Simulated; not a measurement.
# Cs3Cl4O16, r2SCAN: a self-consistent calculation at fixed positions

Program: an electronic-structure code (development build), plane waves with its own PAW datasets. The cell is a crystal's, with a point defect. It was generated, and needn't be a real material.

## Input

Lengths are in Å, energies in eV and positions fractional. Keys for the starting density, mixing and convergence are left out.

```yaml
crystal:
  lattice:
    - [-4.06405, 8.173991, 4.043084]
    - [4.073978, -4.121215, 8.164534]
    - [4.031249, 4.072174, -0.003157]
  atoms:
    - { symbol: Cs, position: [0.260569, 0.379156, 0.869627] }
    - { symbol: Cs, position: [0.26159, 0.876167, 0.368348] }
    - { symbol: Cs, position: [0.751191, 0.121677, 0.629131] }
    - { symbol: Cl, position: [0.991597, 0.007324, 0.984353] }
    - { symbol: Cl, position: [0.998316, 0.504516, 0.495235] }
    - { symbol: Cl, position: [0.509459, 0.744034, 0.736869] }
    - { symbol: Cl, position: [0.511943, 0.255319, 0.237264] }
    - { symbol: O, position: [0.059118, 0.095258, 0.21542] }
    - { symbol: O, position: [0.065998, 0.603021, 0.726371] }
    - { symbol: O, position: [0.562517, 0.843674, 0.960029] }
    - { symbol: O, position: [0.563365, 0.344091, 0.476599] }
    - { symbol: O, position: [0.313396, 0.705919, 0.821727] }
    - { symbol: O, position: [0.297292, 0.213411, 0.324714] }
    - { symbol: O, position: [0.809488, 0.961643, 0.097266] }
    - { symbol: O, position: [0.814639, 0.465533, 0.589454] }
    - { symbol: O, position: [0.072377, 0.111747, 0.70994] }
    - { symbol: O, position: [0.066539, 0.594064, 0.196574] }
    - { symbol: O, position: [0.572839, 0.847334, 0.447866] }
    - { symbol: O, position: [0.55883, 0.339182, 0.960197] }
    - { symbol: O, position: [0.055197, 0.337598, 0.471937] }
    - { symbol: O, position: [0.063328, 0.831353, 0.989922] }
    - { symbol: O, position: [0.561017, 0.588789, 0.731197] }
    - { symbol: O, position: [0.558386, 0.094003, 0.204735] }
kpoints:
  mp_grid: { grid: [2, 2, 4], shift: [0.5, 0.5, 0.5] }
magnetization:
  spin_polarized: false
scf:
  occupations: { method: fermi_dirac, width: 0.0258 }
  lower_state_search: "off"
hamiltonian:
  pseudopotentials: { kind: paw }
  xc: r2scan
basis:
  ecutwfc: 500
```

## Result

- Free energy: -30435.0955 eV per cell, -1323.2650 eV per atom (its zero depends on the PAW datasets)
- Energy extrapolated to zero smearing: -30435.0685 eV per cell
- Valence electrons: 151
- k-points at the start of the run: 8
- Spin: not polarised

Electrons near each atom are the smooth valence density's integral over a sphere (radii in Å: Cs 1.40, Cl 1.28, O 0.95). The spheres may overlap, only waves up to 11 Å⁻¹ are summed, and the values aren't ionic charges.

| Atom | Electrons |
|---|---|
| Cs 1 | 6.68 |
| Cs 2 | 6.68 |
| Cs 3 | 6.68 |
| Cl 4 | 6.60 |
| Cl 5 | 6.60 |
| Cl 6 | 6.72 |
| Cl 7 | 6.73 |
| O 8 | 5.39 |
| O 9 | 5.32 |
| O 10 | 5.42 |
| O 11 | 5.39 |
| O 12 | 5.38 |
| O 13 | 5.29 |
| O 14 | 5.44 |
| O 15 | 5.42 |
| O 16 | 5.39 |
| O 17 | 5.36 |
| O 18 | 5.36 |
| O 19 | 5.47 |
| O 20 | 5.36 |
| O 21 | 5.24 |
| O 22 | 5.44 |
| O 23 | 5.45 |

Long-wave Fourier components of the smooth valence density, as its integral over the cell times exp(-iG·r), in electrons:

| h k l | d, Å | Re | Im |
|---|---|---|---|
| 0 1 0 | 9.851 | 4.49 | -5.79 |
| 1 0 0 | 9.386 | -0.62 | -6.85 |
| 1 -1 0 | 7.496 | -4.61 | 6.49 |
| 1 1 0 | 6.261 | 4.11 | 5.07 |
| 1 0 1 | 5.492 | -4.81 | -5.58 |
| 0 0 1 | 5.469 | -2.67 | 4.42 |
| 0 2 0 | 4.926 | -1.96 | 3.37 |
| 1 -1 1 | 4.918 | -1.06 | 4.78 |
| 0 1 1 | 4.880 | 0.24 | -7.90 |
| 1 -2 0 | 4.722 | 31.7 | 31.5 |
| 2 0 0 | 4.693 | 31.3 | -30.1 |
| 0 1 -1 | 4.689 | 30.1 | 30.9 |
| 1 1 1 | 4.684 | 29.0 | 34.1 |
| 2 -1 0 | 4.565 | -4.49 | -3.20 |

This state isn't known to be the ground state.
